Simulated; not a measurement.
# AlCH2, a composed functional: a self-consistent calculation at fixed positions

Program: an electronic-structure code (development build), plane waves with its own PAW datasets. The system is an isolated atom, molecule or cluster in a periodic box.

## Input

Lengths are in Å, energies in eV and positions fractional. Keys for the starting density, mixing and convergence are left out.

```yaml
crystal:
  lattice:
    - [12.740412, 0.0, 0.0]
    - [0.0, 12.315045, 0.0]
    - [0.0, 0.0, 10.483359]
  atoms:
    - { symbol: Al, position: [0.519846211, 0.472223624, 0.473326175] }
    - { symbol: C, position: [0.41197103, 0.557923975, 0.457185319], spin: 1.0 }
    - { symbol: H, position: [0.614940004, 0.397081948, 0.490357068] }
    - { symbol: H, position: [0.385059996, 0.602918052, 0.542814681] }
kpoints:
  mp_grid: { grid: [1, 1, 1], shift: [0.0, 0.0, 0.0] }
magnetization:
  spin_polarized: true
scf:
  occupations: { method: gaussian, width: 0.0628 }
hamiltonian:
  pseudopotentials: { kind: paw }
  xc: { exchange: r2scan, correlation: pbesol }
basis:
  ecutwfc: 500
```

## Result

- Free energy: -821.5031 eV per cell, -205.3758 eV per atom (its zero depends on the PAW datasets)
- Energy extrapolated to zero smearing: -821.5031 eV per cell
- Valence electrons: 9
- k-points at the start of the run: 1
- Spin: collinear
- Total spin moment of the cell: about 1.0 μB

Electrons near each atom are the smooth valence density's integral over a sphere (radii in Å: Al 1.40, C 1.06, H 0.66). The spheres may overlap, only waves up to 11 Å⁻¹ are summed, and the values aren't ionic charges. The spin moments are the program's own, from other spheres that don't overlap.

| Atom | Electrons | Spin moment, μB |
|---|---|---|
| Al 1 | 2.51 | 0.01 |
| C 2 | 3.79 | 0.13 |
| H 3 | 0.70 | 0.00 |
| H 4 | 0.83 | -0.01 |

Long-wave Fourier components of the smooth valence density, as its integral over the cell times exp(-iG·r), in electrons:

| h k l | d, Å | Re | Im |
|---|---|---|---|
| 1 0 0 | 12.740 | -7.40 | -1.92 |
| 0 1 0 | 12.315 | -7.85 | 1.08 |
| 0 0 1 | 10.483 | -8.16 | -1.32 |
| 1 1 0 | 8.855 | 8.12 | 0.88 |
| 1 -1 0 | 8.855 | 4.86 | 2.64 |
| 1 0 1 | 8.095 | 6.29 | 2.79 |
| 1 0 -1 | 8.095 | 7.13 | 0.61 |
| 0 1 1 | 7.983 | 7.31 | 0.24 |
| 0 1 -1 | 7.983 | 6.92 | -2.15 |
| 1 1 1 | 6.765 | -7.15 | -1.95 |
| 1 1 -1 | 6.765 | -7.61 | 0.39 |
| 1 -1 1 | 6.765 | -3.80 | -3.15 |
| 1 -1 -1 | 6.765 | -4.93 | -1.52 |
| 2 0 0 | 6.370 | 3.63 | 2.93 |

This state isn't known to be the ground state.
